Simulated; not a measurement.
# P2Cl2Ba4, a composed functional: a self-consistent calculation at fixed positions

Program: an electronic-structure code (development build), plane waves with its own PAW datasets. The cell is strained, with displaced atoms. It was generated, and needn't be a real material.

## Input

Lengths are in Å, energies in eV and positions fractional. Keys for the starting density, mixing and convergence are left out.

```yaml
crystal:
  lattice:
    - [6.918508, 4.065334, 0.01108]
    - [-2.301784, 4.057739, 0.010268]
    - [-2.303313, 1.371075, 7.582122]
  atoms:
    - { symbol: P, position: [0.251902, 0.229004, 0.531435] }
    - { symbol: P, position: [0.735337, 0.738879, 0.486463] }
    - { symbol: Cl, position: [0.998887, 0.051776, 0.989706] }
    - { symbol: Cl, position: [0.504072, 0.505135, 0.988346] }
    - { symbol: Ba, position: [0.134676, 0.646243, 0.737101] }
    - { symbol: Ba, position: [0.617529, 0.151569, 0.740571] }
    - { symbol: Ba, position: [0.377843, 0.875399, 0.279385] }
    - { symbol: Ba, position: [0.87438, 0.350258, 0.270799] }
kpoints:
  mp_grid: { grid: [3, 4, 3], shift: [0.0, 0.5, 0.5] }
magnetization:
  spin_polarized: false
scf:
  occupations: { method: fermi_dirac }
  lower_state_search: "off"
hamiltonian:
  pseudopotentials: { kind: paw }
  xc: { exchange: rpw86, correlation: none }
basis:
  ecutwfc: 420
```

## Result

- Free energy: -27363.1432 eV per cell, -3420.3929 eV per atom (its zero depends on the PAW datasets)
- Energy extrapolated to zero smearing: -27363.1419 eV per cell
- Valence electrons: 64
- k-points at the start of the run: 18
- Spin: not polarised

Electrons near each atom are the smooth valence density's integral over a sphere (radii in Å: P 1.39, Cl 1.28, Ba 1.40). The spheres may overlap, only waves up to 11 Å⁻¹ are summed, and the values aren't ionic charges.

| Atom | Electrons |
|---|---|
| P 1 | 4.51 |
| P 2 | 4.47 |
| Cl 3 | 6.21 |
| Cl 4 | 6.22 |
| Ba 5 | 7.36 |
| Ba 6 | 7.35 |
| Ba 7 | 7.34 |
| Ba 8 | 7.34 |

Long-wave Fourier components of the smooth valence density, as its integral over the cell times exp(-iG·r), in electrons:

| h k l | d, Å | Re | Im |
|---|---|---|---|
| 1 0 0 | 7.905 | -1.23 | -0.29 |
| 0 0 1 | 7.579 | -0.28 | 1.58 |
| 1 0 -1 | 6.009 | -1.22 | 1.06 |
| 1 0 1 | 5.056 | 2.35 | 0.04 |
| 0 1 1 | 4.464 | -0.09 | -2.58 |
| 0 1 0 | 4.453 | 0.52 | -2.21 |
| 1 1 0 | 3.993 | 5.58 | -2.76 |
| 2 0 0 | 3.953 | 3.50 | -0.66 |
| 1 -1 -1 | 3.947 | 3.29 | 1.03 |
| 1 1 1 | 3.829 | -4.54 | 1.09 |
| 0 0 2 | 3.789 | -4.28 | 2.33 |
| 2 0 -1 | 3.780 | -4.27 | -0.62 |
| 1 -1 0 | 3.776 | -4.48 | 0.63 |
| 1 0 -2 | 3.671 | 1.47 | 1.03 |

This state isn't known to be the ground state.
